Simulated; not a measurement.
# F8Hf2Au2, PBE: a self-consistent calculation at fixed positions

Program: an electronic-structure code (development build), plane waves with its own PAW datasets. The cell is a known structure type with other elements put in, then strained and with its atoms displaced. It was generated, and needn't be a real material.

## Input

Lengths are in Å, energies in eV and positions fractional. Keys for the starting density, mixing and convergence are left out.

```yaml
crystal:
  lattice:
    - [-0.025921, 5.618817, -0.077656]
    - [5.542168, -0.025921, -0.12072]
    - [2.870389, 2.868665, -5.267917]
  atoms:
    - { symbol: F, position: [0.804917, 0.308204, 0.736515] }
    - { symbol: F, position: [0.3075, 0.448825, 0.729979] }
    - { symbol: F, position: [0.461939, 0.967726, 0.726385] }
    - { symbol: F, position: [0.959083, 0.813161, 0.734664] }
    - { symbol: F, position: [0.687567, 0.521132, 0.269344] }
    - { symbol: F, position: [0.19412, 0.687976, 0.263218] }
    - { symbol: F, position: [0.024621, 0.173106, 0.285242] }
    - { symbol: F, position: [0.543831, 0.04067, 0.277324] }
    - { symbol: Hf, position: [0.252813, 0.241201, 0.494343] }
    - { symbol: Hf, position: [0.748515, 0.747956, 0.49662] }
    - { symbol: Au, position: [0.482692, 0.993648, 0.012247] }
    - { symbol: Au, position: [0.995938, 0.494407, 0.003321] }
kpoints:
  mp_grid: { grid: [4, 4, 4], shift: [0.0, 0.5, 0.0] }
magnetization:
  spin_polarized: false
scf:
  occupations: { method: methfessel_paxton, width: 0.1344 }
  lower_state_search: "off"
hamiltonian:
  pseudopotentials: { kind: paw }
  xc: pbe
basis:
  ecutwfc: 420
```

## Result

- Free energy: -64203.1347 eV per cell, -5350.2612 eV per atom (its zero depends on the PAW datasets)
- Energy extrapolated to zero smearing: -64203.1354 eV per cell
- Valence electrons: 146
- k-points at the start of the run: 32
- Spin: not polarised

Electrons near each atom are the smooth valence density's integral over a sphere (radii in Å: F 0.96, Hf 1.40, Au 1.40). The spheres may overlap, only waves up to 11 Å⁻¹ are summed, and the values aren't ionic charges.

| Atom | Electrons |
|---|---|
| F 1 | 6.75 |
| F 2 | 6.73 |
| F 3 | 6.73 |
| F 4 | 6.76 |
| F 5 | 6.78 |
| F 6 | 6.83 |
| F 7 | 6.76 |
| F 8 | 6.74 |
| Hf 9 | 23.62 |
| Hf 10 | 23.61 |
| Au 11 | 18.55 |
| Au 12 | 18.41 |

Long-wave Fourier components of the smooth valence density, as its integral over the cell times exp(-iG·r), in electrons:

| h k l | d, Å | Re | Im |
|---|---|---|---|
| 0 0 1 | 5.163 | -18.6 | -2.61 |
| 1 0 1 | 4.994 | 1.01 | -0.38 |
| 0 1 1 | 4.972 | -1.84 | 0.12 |
| 1 0 0 | 4.877 | -0.78 | -0.47 |
| 0 1 0 | 4.794 | 1.74 | -1.22 |
| 1 -1 0 | 3.964 | 1.59 | -2.84 |
| 1 1 1 | 3.924 | 2.09 | -1.28 |
| 1 1 2 | 3.203 | -60.2 | -3.84 |
| 1 -1 -1 | 3.162 | -59.4 | -0.86 |
| 1 -1 1 | 3.127 | -58.5 | 1.12 |
| 1 1 0 | 3.051 | -55.9 | -2.55 |
| 0 1 2 | 2.983 | 2.38 | 0.36 |
| 1 0 2 | 2.973 | -0.74 | 0.66 |
| 1 0 -1 | 2.899 | 0.63 | -1.67 |

This state isn't known to be the ground state.
